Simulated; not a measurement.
# CrI3, r2SCAN: a self-consistent calculation at fixed positions

Program: an electronic-structure code (development build), plane waves with its own PAW datasets. The system is an isolated atom, molecule or cluster in a periodic box.

## Input

Lengths are in Å, energies in eV and positions fractional. Keys for the starting density, mixing and convergence are left out.

```yaml
crystal:
  lattice:
    - [9.681035, 0.0, 0.0]
    - [0.0, 11.929294, 0.0]
    - [0.0, 0.0, 12.069432]
  atoms:
    - { symbol: Cr, position: [0.491426765, 0.452700294, 0.502308169], spin: 3 }
    - { symbol: I, position: [0.605713068, 0.340290363, 0.316262229] }
    - { symbol: I, position: [0.466139261, 0.680022504, 0.50041364] }
    - { symbol: I, position: [0.394286932, 0.319977496, 0.683737771] }
kpoints:
  mp_grid: { grid: [1, 1, 1], shift: [0.0, 0.0, 0.0] }
magnetization:
  spin_polarized: true
scf:
  occupations: { method: fermi_dirac, width: 0.0676 }
hamiltonian:
  pseudopotentials: { kind: paw }
  xc: r2scan
total_charge: 1
basis:
  ecutwfc: 500
```

## Result

- Free energy: -25960.3445 eV per cell, -6490.0861 eV per atom (its zero depends on the PAW datasets)
- Energy extrapolated to zero smearing: -25960.2862 eV per cell
- Valence electrons: 64
- k-points at the start of the run: 1
- Spin: collinear
- Total spin moment of the cell: about 2.0 μB

Electrons near each atom are the smooth valence density's integral over a sphere (radii in Å: Cr 1.40, I 1.40). The spheres may overlap, only waves up to 11 Å⁻¹ are summed, and the values aren't ionic charges. The spin moments are the program's own, from other spheres that don't overlap.

| Atom | Electrons | Spin moment, μB |
|---|---|---|
| Cr 1 | 12.60 | 3.61 |
| I 2 | 14.90 | -0.43 |
| I 3 | 14.93 | -0.37 |
| I 4 | 14.90 | -0.44 |

Long-wave Fourier components of the smooth valence density, as its integral over the cell times exp(-iG·r), in electrons:

| h k l | d, Å | Re | Im |
|---|---|---|---|
| 0 0 1 | 12.069 | -42.6 | 0.23 |
| 0 1 0 | 11.929 | -35.2 | -17.5 |
| 1 0 0 | 9.681 | -53.5 | -4.05 |
| 0 1 1 | 8.484 | 25.9 | 2.17 |
| 0 1 -1 | 8.484 | 24.2 | -0.62 |
| 1 0 1 | 7.552 | 54.6 | 3.69 |
| 1 0 -1 | 7.552 | 20.2 | 4.12 |
| 1 1 0 | 7.517 | 32.2 | 12.2 |
| 1 -1 0 | 7.517 | 28.0 | -10.2 |
| 1 1 1 | 6.381 | -33.6 | -15.9 |
| 1 1 -1 | 6.381 | -16.1 | 15.1 |
| 1 -1 1 | 6.381 | -27.5 | 10.8 |
| 1 -1 -1 | 6.381 | -12.7 | -16.2 |
| 0 0 2 | 6.035 | 7.21 | -0.42 |

This state isn't known to be the ground state.
